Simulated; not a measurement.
# NbNaO3, a composed functional: a self-consistent calculation at fixed positions

Program: an electronic-structure code (development build), plane waves with its own PAW datasets. The cell matches entry 1542168 of the Crystallography Open Database, at 1.011 times its volume per atom.

## Input

Lengths are in Å, energies in eV and positions fractional. Keys for the starting density, mixing and convergence are left out.

```yaml
crystal:
  lattice:
    - [3.95510923, 0.0, 0.0]
    - [0.0, 3.95510923, 0.0]
    - [0.0, 0.0, 3.95510923]
  atoms:
    - { symbol: Nb, position: [0.5, 0.5, 0.5] }
    - { symbol: Na, position: [0.0, 0.0, 0.0] }
    - { symbol: O, position: [0.5, 0.5, 0.0] }
    - { symbol: O, position: [0.0, 0.5, 0.5] }
    - { symbol: O, position: [0.5, 0.0, 0.5] }
kpoints:
  mp_grid: { grid: [5, 5, 5], shift: [0.5, 0.5, 0.5] }
magnetization:
  spin_polarized: false
scf:
  occupations: { method: cold, width: 0.0237 }
  lower_state_search: "off"
hamiltonian:
  pseudopotentials: { kind: paw }
  xc: { exchange: rpbe, correlation: pbe }
basis:
  ecutwfc: 420
```

## Result

- Free energy: -7760.7742 eV per cell, -1552.1548 eV per atom (its zero depends on the PAW datasets)
- Energy extrapolated to zero smearing: -7760.7742 eV per cell
- Valence electrons: 40
- k-points at the start of the run: 10
- Spin: not polarised

Electrons near each atom are the smooth valence density's integral over a sphere (radii in Å: Nb 1.40, Na 1.40, O 0.95). The spheres may overlap, only waves up to 11 Å⁻¹ are summed, and the values aren't ionic charges.

| Atom | Electrons |
|---|---|
| Nb 1 | 12.08 |
| Na 2 | 8.19 |
| O 3 | 5.78 |
| O 4 | 5.78 |
| O 5 | 5.78 |

Long-wave Fourier components of the smooth valence density, as its integral over the cell times exp(-iG·r), in electrons:

| h k l | d, Å | Re | Im |
|---|---|---|---|
| 0 0 1 | 3.955 | -6.28 | 0.00 |
| 0 1 0 | 3.955 | -6.28 | 0.00 |
| 1 0 0 | 3.955 | -6.28 | 0.00 |
| 0 1 1 | 2.797 | 8.23 | 0.00 |
| 0 1 -1 | 2.797 | 8.23 | 0.00 |
| 1 0 1 | 2.797 | 8.23 | 0.00 |
| 1 0 -1 | 2.797 | 8.23 | 0.00 |
| 1 1 0 | 2.797 | 8.23 | 0.00 |
| 1 -1 0 | 2.797 | 8.23 | 0.00 |
| 1 1 1 | 2.284 | 11.9 | 0.00 |
| 1 1 -1 | 2.284 | 11.9 | 0.00 |
| 1 -1 1 | 2.284 | 11.9 | 0.00 |
| 1 -1 -1 | 2.284 | 11.9 | 0.00 |
| 0 0 2 | 1.978 | 18.0 | 0.00 |

This state isn't known to be the ground state.
